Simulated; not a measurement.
# Co2Mo4, a composed functional: a self-consistent calculation at fixed positions

Program: an electronic-structure code (development build), plane waves with its own PAW datasets. The cell is a known structure type with other elements put in, at an estimated volume. It was generated, and needn't be a real material.

## Input

Lengths are in Å, energies in eV and positions fractional. Keys for the starting density, mixing and convergence are left out.

```yaml
crystal:
  lattice:
    - [0.0, 3.422257, 3.422257]
    - [3.422257, 0.0, 3.422257]
    - [3.422257, 3.422257, 0.0]
  atoms:
    - { symbol: Co, position: [0.0, 0.0, 0.0] }
    - { symbol: Co, position: [0.25, 0.25, 0.25] }
    - { symbol: Mo, position: [0.625, 0.625, 0.625] }
    - { symbol: Mo, position: [0.125, 0.625, 0.625] }
    - { symbol: Mo, position: [0.625, 0.625, 0.125] }
    - { symbol: Mo, position: [0.625, 0.125, 0.625] }
kpoints:
  mp_grid: { grid: [5, 5, 5], shift: [0.0, 0.0, 0.0] }
magnetization:
  spin_polarized: false
scf:
  occupations: { method: gaussian, width: 0.0651 }
  lower_state_search: "off"
hamiltonian:
  pseudopotentials: { kind: paw }
  xc: { exchange: { rpbe: 0.56, pbe: 0.44 }, correlation: lyp }
basis:
  ecutwfc: 420
```

## Result

- Free energy: -30083.5377 eV per cell, -5013.9229 eV per atom (its zero depends on the PAW datasets)
- Energy extrapolated to zero smearing: -30083.5332 eV per cell
- Valence electrons: 90
- k-points at the start of the run: 10
- Spin: not polarised

Electrons near each atom are the smooth valence density's integral over a sphere (radii in Å: Co 1.39, Mo 1.40). The spheres may overlap, only waves up to 11 Å⁻¹ are summed, and the values aren't ionic charges.

| Atom | Electrons |
|---|---|
| Co 1 | 16.67 |
| Co 2 | 16.67 |
| Mo 3 | 13.65 |
| Mo 4 | 13.65 |
| Mo 5 | 13.65 |
| Mo 6 | 13.65 |

Long-wave Fourier components of the smooth valence density, as its integral over the cell times exp(-iG·r), in electrons:

| h k l | d, Å | Re | Im |
|---|---|---|---|
| 0 0 1 | 3.952 | 0.32 | -0.32 |
| 0 1 0 | 3.952 | 0.32 | -0.32 |
| 1 0 0 | 3.952 | 0.32 | -0.32 |
| 1 1 1 | 3.952 | 0.32 | 0.32 |
| 1 2 1 | 2.420 | 22.3 | 0.00 |
| 2 1 1 | 2.420 | 22.3 | 0.00 |
| 0 1 -1 | 2.420 | 22.3 | 0.00 |
| 1 0 -1 | 2.420 | 22.3 | 0.00 |
| 1 1 2 | 2.420 | 22.3 | 0.00 |
| 1 -1 0 | 2.420 | 22.3 | 0.00 |
| 1 2 2 | 2.064 | 16.3 | -16.3 |
| 2 1 2 | 2.064 | 16.3 | -16.3 |
| 0 1 2 | 2.064 | 16.3 | 16.3 |
| 0 2 1 | 2.064 | 16.3 | 16.3 |

This state isn't known to be the ground state.
